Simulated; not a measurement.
# Se4Cu2O10, LDA: a self-consistent calculation at fixed positions

Program: an electronic-structure code (development build), plane waves with its own PAW datasets. The cell is strained, with displaced atoms. It was generated, and needn't be a real material.

## Input

Lengths are in Å, energies in eV and positions fractional. Keys for the starting density, mixing and convergence are left out.

```yaml
crystal:
  lattice:
    - [-0.080535, 4.771701, 0.035302]
    - [6.086886, -2.488274, 0.085341]
    - [2.79357, -0.103139, -7.211947]
  atoms:
    - { symbol: Se, position: [0.214861, 0.284535, 0.168809] }
    - { symbol: Se, position: [0.934508, 0.720244, 0.328316] }
    - { symbol: Se, position: [0.788692, 0.708076, 0.8324] }
    - { symbol: Se, position: [0.071889, 0.272739, 0.666497] }
    - { symbol: Cu, position: [0.48613, 0.996181, 0.504023] }
    - { symbol: Cu, position: [0.494727, 0.007673, 0.007127] }
    - { symbol: O, position: [0.882252, 0.002034, 0.243253] }
    - { symbol: O, position: [0.122346, 0.994132, 0.763058] }
    - { symbol: O, position: [0.413203, 0.255121, 0.335442] }
    - { symbol: O, position: [0.135448, 0.746298, 0.153716] }
    - { symbol: O, position: [0.582178, 0.74013, 0.652823] }
    - { symbol: O, position: [0.857542, 0.256462, 0.844108] }
    - { symbol: O, position: [0.397002, 0.243134, 0.01544] }
    - { symbol: O, position: [0.148304, 0.743482, 0.477969] }
    - { symbol: O, position: [0.605112, 0.755479, 0.984741] }
    - { symbol: O, position: [0.855004, 0.245377, 0.517395] }
kpoints:
  mp_grid: { grid: [4, 3, 3], shift: [0.0, 0.0, 0.0] }
magnetization:
  spin_polarized: false
scf:
  occupations: { method: fermi_dirac }
  lower_state_search: "off"
hamiltonian:
  pseudopotentials: { kind: paw }
  xc: lda
basis:
  ecutwfc: 420
```

## Result

- Free energy: -40181.2412 eV per cell, -2511.3276 eV per atom (its zero depends on the PAW datasets)
- Energy extrapolated to zero smearing: -40181.1785 eV per cell
- Valence electrons: 162
- k-points at the start of the run: 19
- Spin: not polarised

Electrons near each atom are the smooth valence density's integral over a sphere (radii in Å: Se 1.40, Cu 1.40, O 0.95). The spheres may overlap, only waves up to 11 Å⁻¹ are summed, and the values aren't ionic charges.

| Atom | Electrons |
|---|---|
| Se 1 | 17.12 |
| Se 2 | 17.50 |
| Se 3 | 16.55 |
| Se 4 | 17.14 |
| Cu 5 | 19.26 |
| Cu 6 | 19.24 |
| O 7 | 5.70 |
| O 8 | 5.70 |
| O 9 | 5.88 |
| O 10 | 5.85 |
| O 11 | 5.74 |
| O 12 | 5.74 |
| O 13 | 5.85 |
| O 14 | 5.99 |
| O 15 | 5.76 |
| O 16 | 5.96 |

Long-wave Fourier components of the smooth valence density, as its integral over the cell times exp(-iG·r), in electrons:

| h k l | d, Å | Re | Im |
|---|---|---|---|
| 0 0 1 | 7.258 | 1.17 | -0.99 |
| 0 1 0 | 5.674 | 33.9 | -0.54 |
| 0 1 1 | 5.480 | 0.52 | -1.54 |
| 1 -1 0 | 4.439 | -0.69 | -3.55 |
| 1 0 0 | 4.356 | -0.51 | -2.57 |
| 1 -1 -1 | 4.067 | 32.3 | -2.32 |
| 1 0 1 | 3.946 | -30.2 | 1.15 |
| 0 1 -1 | 3.869 | -0.05 | -0.52 |
| 0 1 2 | 3.688 | 1.35 | -2.81 |
| 0 0 2 | 3.629 | 8.43 | -2.17 |
| 1 -1 1 | 3.557 | -3.18 | -1.45 |
| 1 0 -1 | 3.554 | 3.70 | 1.12 |
| 1 -2 -1 | 3.102 | -20.6 | -1.77 |
| 1 -1 -2 | 3.041 | -77.2 | -0.86 |

This state isn't known to be the ground state.
